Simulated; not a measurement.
# Sb2Br6, PBEsol: a self-consistent calculation at fixed positions

Program: an electronic-structure code (development build), plane waves with its own PAW datasets. The cell is a known structure type with other elements put in, at an estimated volume. It was generated, and needn't be a real material.

## Input

Lengths are in Å, energies in eV and positions fractional. Keys for the starting density, mixing and convergence are left out.

```yaml
crystal:
  lattice:
    - [3.466183, 6.003606, 0.0]
    - [-3.466183, 6.003606, 0.0]
    - [0.0, -4.002404, 6.456619]
  atoms:
    - { symbol: Sb, position: [0.182, 0.182, 0.546] }
    - { symbol: Sb, position: [0.818, 0.818, 0.454] }
    - { symbol: Br, position: [0.422, 0.0785, 0.2415] }
    - { symbol: Br, position: [0.741, 0.422, 0.2415] }
    - { symbol: Br, position: [0.0785, 0.741, 0.2415] }
    - { symbol: Br, position: [0.578, 0.9215, 0.7585] }
    - { symbol: Br, position: [0.259, 0.578, 0.7585] }
    - { symbol: Br, position: [0.9215, 0.259, 0.7585] }
kpoints:
  mp_grid: { grid: [3, 3, 3], shift: [0.0, 0.0, 0.0] }
magnetization:
  spin_polarized: false
scf:
  occupations: { method: fermi_dirac, width: 0.0686 }
  lower_state_search: "off"
hamiltonian:
  pseudopotentials: { kind: paw }
  xc: pbesol
basis:
  ecutwfc: 420
```

## Result

- Free energy: -29239.6648 eV per cell, -3654.9581 eV per atom (its zero depends on the PAW datasets)
- Energy extrapolated to zero smearing: -29239.6648 eV per cell
- Valence electrons: 72
- k-points at the start of the run: 6
- Spin: not polarised

Electrons near each atom are the smooth valence density's integral over a sphere (radii in Å: Sb 1.40, Br 1.40). The spheres may overlap, only waves up to 11 Å⁻¹ are summed, and the values aren't ionic charges.

| Atom | Electrons |
|---|---|
| Sb 1 | 12.85 |
| Sb 2 | 12.85 |
| Br 3 | 6.02 |
| Br 4 | 6.02 |
| Br 5 | 6.02 |
| Br 6 | 6.02 |
| Br 7 | 6.02 |
| Br 8 | 6.02 |

Long-wave Fourier components of the smooth valence density, as the integral over the cell of the density times exp(-iG·r), in electrons:

| h k l | d, Å | Re | Im |
|---|---|---|---|
| 0 0 1 | 6.457 | -22.8 | 0.00 |
| 0 1 0 | 5.734 | 9.61 | 0.00 |
| 1 0 0 | 5.734 | 9.61 | 0.00 |
| 1 1 -1 | 5.734 | 9.61 | 0.00 |
| 0 1 -1 | 5.103 | -16.1 | 0.00 |
| 1 0 -1 | 5.103 | -16.1 | 0.00 |
| 1 1 0 | 5.103 | -16.1 | 0.00 |
| 0 1 1 | 3.769 | -2.36 | 0.00 |
| 1 0 1 | 3.769 | -2.36 | 0.00 |
| 1 1 -2 | 3.769 | -2.36 | 0.00 |
| 1 -1 0 | 3.466 | 8.79 | 0.00 |
| 1 2 -1 | 3.466 | 8.79 | 0.00 |
| 2 1 -1 | 3.466 | 8.79 | 0.00 |
| 0 1 -2 | 3.255 | 15.9 | 0.00 |

This state isn't known to be the ground state.
